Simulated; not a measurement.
# Nd4Pd4P4, a composed functional: a self-consistent calculation at fixed positions

Program: an electronic-structure code (development build), plane waves with its own PAW datasets. The cell is strained, with displaced atoms. It was generated, and needn't be a real material.

## Input

Lengths are in Å, energies in eV and positions fractional. Keys for the starting density, mixing and convergence are left out.

```yaml
crystal:
  lattice:
    - [6.368267, 3.658736, -0.009072]
    - [-2.125353, 3.663235, -0.02776]
    - [2.138458, 3.612477, 7.78294]
  atoms:
    - { symbol: Nd, position: [0.272482, 0.228466, 0.491934] }
    - { symbol: Nd, position: [0.716643, 0.768958, 0.481216] }
    - { symbol: Nd, position: [0.016475, 0.050329, 0.971607] }
    - { symbol: Nd, position: [0.528609, 0.504386, 0.992475] }
    - { symbol: Pd, position: [0.45506, 0.138574, 0.75764] }
    - { symbol: Pd, position: [0.964518, 0.605224, 0.758267] }
    - { symbol: Pd, position: [0.048445, 0.360605, 0.256243] }
    - { symbol: Pd, position: [0.530934, 0.907442, 0.213124] }
    - { symbol: P, position: [0.297949, 0.603863, 0.735903] }
    - { symbol: P, position: [0.806218, 0.080047, 0.772052] }
    - { symbol: P, position: [0.208127, 0.86079, 0.254626] }
    - { symbol: P, position: [0.671496, 0.388541, 0.278095] }
kpoints:
  mp_grid: { grid: [3, 5, 3], shift: [0.5, 0.5, 0.5] }
magnetization:
  spin_polarized: false
scf:
  occupations: { method: fermi_dirac, width: 0.0215 }
  lower_state_search: "off"
hamiltonian:
  pseudopotentials: { kind: paw }
  xc: { exchange: rpbe, correlation: vwn5 }
basis:
  ecutwfc: 420
```

## Result

- Free energy: -60875.7694 eV per cell, -5072.9808 eV per atom (its zero depends on the PAW datasets)
- Energy extrapolated to zero smearing: -60875.6894 eV per cell
- Valence electrons: 148
- k-points at the start of the run: 23
- Spin: not polarised

Electrons near each atom are the smooth valence density's integral over a sphere (radii in Å: Nd 1.40, Pd 1.40, P 1.39). The spheres may overlap, only waves up to 11 Å⁻¹ are summed, and the values aren't ionic charges.

| Atom | Electrons |
|---|---|
| Nd 1 | 11.61 |
| Nd 2 | 11.58 |
| Nd 3 | 11.63 |
| Nd 4 | 11.63 |
| Pd 5 | 17.52 |
| Pd 6 | 17.66 |
| Pd 7 | 17.45 |
| Pd 8 | 17.67 |
| P 9 | 4.94 |
| P 10 | 4.83 |
| P 11 | 4.91 |
| P 12 | 4.79 |

Long-wave Fourier components of the smooth valence density, as its integral over the cell times exp(-iG·r), in electrons:

| h k l | d, Å | Re | Im |
|---|---|---|---|
| 0 0 1 | 7.801 | 4.09 | 1.11 |
| 1 0 0 | 6.651 | -4.86 | -2.39 |
| 1 0 1 | 6.638 | 0.07 | 5.57 |
| 1 0 -1 | 4.249 | 0.29 | -0.55 |
| 1 0 2 | 4.239 | -6.04 | 13.0 |
| 0 1 0 | 4.101 | 2.43 | -7.12 |
| 0 1 1 | 4.074 | 0.97 | -3.39 |
| 0 0 2 | 3.900 | -30.9 | 5.99 |
| 1 -1 0 | 3.675 | -0.21 | 0.42 |
| 2 0 1 | 3.672 | 2.49 | -0.27 |
| 1 1 1 | 3.662 | -2.42 | -1.74 |
| 1 -1 1 | 3.338 | 31.0 | 2.78 |
| 1 1 0 | 3.331 | -37.2 | -3.41 |
| 2 0 0 | 3.326 | 37.6 | -5.22 |

This state isn't known to be the ground state.
